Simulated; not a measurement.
# TlCl2, PBE: a self-consistent calculation at fixed positions

Program: an electronic-structure code (development build), plane waves with its own PAW datasets. The cell is a known structure type with other elements put in, at an estimated volume. It was generated, and needn't be a real material.

## Input

Lengths are in Å, energies in eV and positions fractional. Keys for the starting density, mixing and convergence are left out.

```yaml
crystal:
  lattice:
    - [0.0, 3.409433, 3.409433]
    - [3.409433, 0.0, 3.409433]
    - [3.409433, 3.409433, 0.0]
  atoms:
    - { symbol: Tl, position: [0.0, 0.0, 0.0] }
    - { symbol: Cl, position: [0.25, 0.25, 0.25] }
    - { symbol: Cl, position: [0.75, 0.75, 0.75] }
kpoints:
  mp_grid: { grid: [5, 5, 5], shift: [0.0, 0.0, 0.0] }
magnetization:
  spin_polarized: false
scf:
  occupations: { method: fermi_dirac, width: 0.0374 }
  lower_state_search: "off"
hamiltonian:
  pseudopotentials: { kind: paw }
  xc: pbe
basis:
  ecutwfc: 420
```

## Result

- Free energy: -13604.8519 eV per cell, -4534.9506 eV per atom (its zero depends on the PAW datasets)
- Energy extrapolated to zero smearing: -13604.8409 eV per cell
- Valence electrons: 27
- k-points at the start of the run: 10
- Spin: not polarised

Electrons near each atom are the smooth valence density's integral over a sphere (radii in Å: Tl 1.40, Cl 1.28). The spheres may overlap, only waves up to 11 Å⁻¹ are summed, and the values aren't ionic charges.

| Atom | Electrons |
|---|---|
| Tl 1 | 11.06 |
| Cl 2 | 6.14 |
| Cl 3 | 6.14 |

Long-wave Fourier components of the smooth valence density, as its integral over the cell times exp(-iG·r), in electrons:

| h k l | d, Å | Re | Im |
|---|---|---|---|
| 0 0 1 | 3.937 | 8.67 | 0.00 |
| 0 1 0 | 3.937 | 8.67 | 0.00 |
| 1 0 0 | 3.937 | 8.67 | 0.00 |
| 1 1 1 | 3.937 | 8.67 | 0.00 |
| 0 1 1 | 3.409 | -0.47 | 0.00 |
| 1 0 1 | 3.409 | -0.47 | 0.00 |
| 1 1 0 | 3.409 | -0.47 | 0.00 |
| 0 1 -1 | 2.411 | 9.99 | 0.00 |
| 1 0 -1 | 2.411 | 9.99 | 0.00 |
| 1 1 2 | 2.411 | 9.99 | 0.00 |
| 1 2 1 | 2.411 | 9.99 | 0.00 |
| 1 -1 0 | 2.411 | 9.99 | 0.00 |
| 2 1 1 | 2.411 | 9.99 | 0.00 |
| 0 1 2 | 2.056 | 4.06 | 0.00 |

This state isn't known to be the ground state.
